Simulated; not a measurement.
# Ge2Rb2Zr2, PBE with spin-orbit coupling: a self-consistent calculation at fixed positions

Program: an electronic-structure code (development build), plane waves with its own PAW datasets. The cell is a known structure type with other elements put in, at an estimated volume. It was generated, and needn't be a real material.

## Input

Lengths are in Å, energies in eV and positions fractional. Keys for the starting density, mixing and convergence are left out.

```yaml
crystal:
  lattice:
    - [4.650361, 0.0, 0.0]
    - [0.0, 4.650361, 0.0]
    - [0.0, 0.0, 8.316785]
  atoms:
    - { symbol: Ge, position: [0.0, 0.5, 0.178] }
    - { symbol: Ge, position: [0.5, 0.0, 0.822] }
    - { symbol: Rb, position: [0.0, 0.5, 0.646] }
    - { symbol: Rb, position: [0.5, 0.0, 0.354] }
    - { symbol: Zr, position: [0.0, 0.0, 0.0] }
    - { symbol: Zr, position: [0.5, 0.5, 0.0] }
kpoints:
  mp_grid: { grid: [4, 4, 2], shift: [0.0, 0.0, 0.5] }
magnetization:
  noncollinear: true
  spin_orbit: true
scf:
  occupations: { method: fermi_dirac }
hamiltonian:
  pseudopotentials: { kind: paw_fr }
  xc: pbe
basis:
  ecutwfc: 420
```

## Result

- Free energy: -23496.4890 eV per cell, -3916.0815 eV per atom (its zero depends on the PAW datasets)
- Energy extrapolated to zero smearing: -23496.4361 eV per cell
- Valence electrons: 70
- k-points at the start of the run: 6
- Spin: spinor wavefunctions, with every site's spin moment under 0.01 μB

Electrons near each atom are the smooth valence density's integral over a sphere (radii in Å: Ge 1.40, Rb 1.40, Zr 1.40). The spheres may overlap, only waves up to 11 Å⁻¹ are summed, and the values aren't ionic charges.

| Atom | Electrons |
|---|---|
| Ge 1 | 13.14 |
| Ge 2 | 13.14 |
| Rb 3 | 7.50 |
| Rb 4 | 7.50 |
| Zr 5 | 10.00 |
| Zr 6 | 10.00 |

Long-wave Fourier components of the smooth valence density, as its integral over the cell times exp(-iG·r), in electrons:

| h k l | d, Å | Re | Im |
|---|---|---|---|
| 0 0 1 | 8.317 | 23.7 | 0.00 |
| 0 0 2 | 4.158 | -1.26 | 0.00 |
| 0 1 1 | 4.059 | 0.00 | 11.4 |
| 0 1 -1 | 4.059 | 0.00 | -11.4 |
| 1 0 1 | 4.059 | 0.00 | -11.4 |
| 1 0 -1 | 4.059 | 0.00 | 11.4 |
| 1 1 0 | 3.288 | -16.9 | 0.00 |
| 1 -1 0 | 3.288 | -16.9 | 0.00 |
| 0 1 2 | 3.100 | 0.00 | 24.0 |
| 0 1 -2 | 3.100 | 0.00 | -24.0 |
| 1 0 2 | 3.100 | 0.00 | -24.0 |
| 1 0 -2 | 3.100 | 0.00 | 24.0 |
| 1 1 1 | 3.058 | 8.61 | 0.00 |
| 1 1 -1 | 3.058 | 8.61 | 0.00 |

This state isn't known to be the ground state.
